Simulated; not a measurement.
# N4Th3, a composed functional: a self-consistent calculation at fixed positions

Program: an electronic-structure code (development build), plane waves with its own PAW datasets. The cell is strained, with displaced atoms. It was generated, and needn't be a real material.

## Input

Lengths are in Å, energies in eV and positions fractional. Keys for the starting density, mixing and convergence are left out.

```yaml
crystal:
  lattice:
    - [3.720191, -0.027743, 0.042875]
    - [-1.884121, 3.364939, -0.062009]
    - [0.117037, -2.344421, 9.24792]
  atoms:
    - { symbol: "N", position: [0.390511, 0.74249, 0.125735] }
    - { symbol: "N", position: [0.606731, 0.256867, 0.865435] }
    - { symbol: Th, position: [0.984513, 0.016341, 0.001799] }
    - { symbol: Th, position: [0.222483, 0.473759, 0.667773] }
    - { symbol: Th, position: [0.765305, 0.534562, 0.327674] }
    - { symbol: "N", position: [0.11871, 0.26767, 0.398502] }
    - { symbol: "N", position: [0.859266, 0.735524, 0.598671] }
kpoints:
  mp_grid: { grid: [6, 6, 2], shift: [0.0, 0.0, 0.0] }
magnetization:
  spin_polarized: false
scf:
  occupations: { method: cold, width: 0.069 }
  lower_state_search: "off"
hamiltonian:
  pseudopotentials: { kind: paw }
  xc:
    exchange: { pbe: { weight: 1.0, kappa: 1.137, mu: 0.1553 } }
    correlation: lyp
basis:
  ecutwfc: 420
```

## Result

- Free energy: -40807.0181 eV per cell, -5829.5740 eV per atom (its zero depends on the PAW datasets)
- Energy extrapolated to zero smearing: -40807.0181 eV per cell
- Valence electrons: 56
- k-points at the start of the run: 40
- Spin: not polarised

Electrons near each atom are the smooth valence density's integral over a sphere (radii in Å: N 1.02, Th 1.40). The spheres may overlap, only waves up to 11 Å⁻¹ are summed, and the values aren't ionic charges.

| Atom | Electrons |
|---|---|
| N 1 | 4.85 |
| N 2 | 4.80 |
| Th 3 | 8.69 |
| Th 4 | 8.81 |
| Th 5 | 8.80 |
| N 6 | 5.05 |
| N 7 | 5.06 |

Long-wave Fourier components of the smooth valence density, as its integral over the cell times exp(-iG·r), in electrons:

| h k l | d, Å | Re | Im |
|---|---|---|---|
| 0 0 1 | 9.217 | -0.85 | -0.13 |
| 0 0 2 | 4.609 | 1.69 | -0.37 |
| 0 1 -1 | 3.335 | 6.98 | -0.50 |
| 0 1 0 | 3.238 | -5.55 | -0.23 |
| 1 -1 0 | 3.237 | 5.46 | 1.31 |
| 1 0 0 | 3.213 | 4.99 | 0.80 |
| 1 -1 1 | 3.206 | -2.93 | 0.20 |
| 1 0 -1 | 3.142 | -5.27 | 0.22 |
| 0 0 3 | 3.072 | 9.11 | -0.18 |
| 0 1 -2 | 3.043 | -4.75 | -0.04 |
| 1 0 1 | 2.937 | -4.06 | -0.15 |
| 1 -1 -1 | 2.922 | -3.82 | 0.78 |
| 1 -1 2 | 2.855 | 11.4 | 1.15 |
| 0 1 1 | 2.836 | 9.17 | -0.31 |

This state isn't known to be the ground state.
